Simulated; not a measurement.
# Zn7Ag7F21, r2SCAN: a self-consistent calculation at fixed positions

Program: an electronic-structure code (development build), plane waves with its own PAW datasets. The cell is a slab in vacuum. It was generated, and needn't be a real material.

## Input

Lengths are in Å, energies in eV and positions fractional. Keys for the starting density, mixing and convergence are left out.

```yaml
crystal:
  lattice:
    - [3.770508, 0.0, 0.0]
    - [-0.063073, 5.38362, 0.0]
    - [0.0, 0.0, 30.563401]
  atoms:
    - { symbol: Zn, position: [0.523267, 0.60911, 0.02066] }
    - { symbol: Zn, position: [0.520648, 0.134037, 0.112572] }
    - { symbol: Zn, position: [0.462857, 0.615968, 0.20197] }
    - { symbol: Zn, position: [0.512549, 0.156476, 0.294599] }
    - { symbol: Zn, position: [0.507463, 0.650479, 0.379727] }
    - { symbol: Zn, position: [0.523604, 0.176093, 0.468622] }
    - { symbol: Zn, position: [0.522041, 0.664987, 0.558336] }
    - { symbol: Ag, position: [0.007105, 0.152787, 0.024692] }
    - { symbol: Ag, position: [0.014174, 0.637129, 0.11713] }
    - { symbol: Ag, position: [0.011061, 0.123712, 0.199322] }
    - { symbol: Ag, position: [0.006018, 0.643253, 0.290382] }
    - { symbol: Ag, position: [0.014406, 0.169751, 0.378831] }
    - { symbol: Ag, position: [0.012799, 0.677997, 0.471043] }
    - { symbol: Ag, position: [0.060186, 0.181525, 0.560148] }
    - { symbol: F, position: [0.489815, 0.374344, 0.066002] }
    - { symbol: F, position: [0.494123, 0.898087, 0.157081] }
    - { symbol: F, position: [0.5281, 0.413035, 0.247387] }
    - { symbol: F, position: [0.514217, 0.890197, 0.336104] }
    - { symbol: F, position: [0.531391, 0.420522, 0.420679] }
    - { symbol: F, position: [0.518203, 0.930906, 0.514843] }
    - { symbol: F, position: [0.55643, 0.446945, 0.60483] }
    - { symbol: F, position: [0.501661, 0.905939, 0.065961] }
    - { symbol: F, position: [0.519993, 0.385401, 0.153984] }
    - { symbol: F, position: [0.529588, 0.892538, 0.242131] }
    - { symbol: F, position: [0.55535, 0.404061, 0.336245] }
    - { symbol: F, position: [0.519264, 0.891073, 0.423101] }
    - { symbol: F, position: [0.532831, 0.427686, 0.512107] }
    - { symbol: F, position: [0.536199, 0.943048, 0.606723] }
    - { symbol: F, position: [0.995623, 0.620258, 0.021517] }
    - { symbol: F, position: [0.005983, 0.129031, 0.111672] }
    - { symbol: F, position: [0.992519, 0.630393, 0.199174] }
    - { symbol: F, position: [0.000149, 0.144543, 0.290138] }
    - { symbol: F, position: [0.018588, 0.664955, 0.378705] }
    - { symbol: F, position: [0.014007, 0.166802, 0.472107] }
    - { symbol: F, position: [0.053002, 0.697771, 0.554542] }
kpoints:
  mp_grid: { grid: [5, 4, 1], shift: [0.0, 0.0, 0.0] }
magnetization:
  spin_polarized: false
scf:
  occupations: { method: fermi_dirac }
  lower_state_search: "off"
hamiltonian:
  pseudopotentials: { kind: paw }
  xc: r2scan
basis:
  ecutwfc: 500
```

## Result

- Free energy: -93511.8192 eV per cell, -2671.7663 eV per atom (its zero depends on the PAW datasets)
- Energy extrapolated to zero smearing: -93511.7068 eV per cell
- Valence electrons: 364
- k-points at the start of the run: 11
- Spin: not polarised

Electrons near each atom are the smooth valence density's integral over a sphere (radii in Å: Zn 1.40, Ag 1.40, F 0.96). The spheres may overlap, only waves up to 11 Å⁻¹ are summed, and the values aren't ionic charges.

| Atom | Electrons |
|---|---|
| Zn 1 | 11.89 |
| Zn 2 | 12.90 |
| Zn 3 | 12.78 |
| Zn 4 | 12.39 |
| Zn 5 | 13.28 |
| Zn 6 | 12.33 |
| Zn 7 | 12.49 |
| Ag 8 | 17.80 |
| Ag 9 | 17.78 |
| Ag 10 | 17.78 |
| Ag 11 | 17.77 |
| Ag 12 | 17.77 |
| Ag 13 | 17.77 |
| Ag 14 | 17.65 |
| F 15 | 6.79 |
| F 16 | 6.79 |
| F 17 | 6.82 |
| F 18 | 6.80 |
| F 19 | 6.83 |
| F 20 | 6.78 |
| F 21 | 6.64 |
| F 22 | 6.76 |
| F 23 | 6.81 |
| F 24 | 6.75 |
| F 25 | 6.82 |
| F 26 | 6.78 |
| F 27 | 6.79 |
| F 28 | 6.57 |
| F 29 | 6.78 |
| F 30 | 6.82 |
| F 31 | 6.83 |
| F 32 | 6.80 |
| F 33 | 6.81 |
| F 34 | 6.80 |
| F 35 | 6.80 |

Long-wave Fourier components of the smooth valence density, as its integral over the cell times exp(-iG·r), in electrons:

| h k l | d, Å | Re | Im |
|---|---|---|---|
| 0 0 1 | 30.563 | -55.6 | -162 |
| 0 0 2 | 15.282 | 50.8 | -41.2 |
| 0 0 3 | 10.188 | -20.1 | -13.3 |
| 0 0 4 | 7.641 | 9.01 | -44.7 |
| 0 0 5 | 6.113 | 15.7 | 5.00 |
| 0 1 0 | 5.384 | -5.07 | -2.69 |
| 0 1 1 | 5.302 | -0.33 | -2.16 |
| 0 1 -1 | 5.302 | 0.59 | -6.79 |
| 0 0 6 | 5.094 | 0.89 | -23.0 |
| 0 1 2 | 5.078 | -2.94 | -6.40 |
| 0 1 -2 | 5.078 | 0.97 | 0.18 |
| 0 1 3 | 4.760 | -8.36 | -6.34 |
| 0 1 -3 | 4.760 | -0.46 | -3.29 |
| 0 1 4 | 4.401 | -9.89 | 0.92 |

This state isn't known to be the ground state.
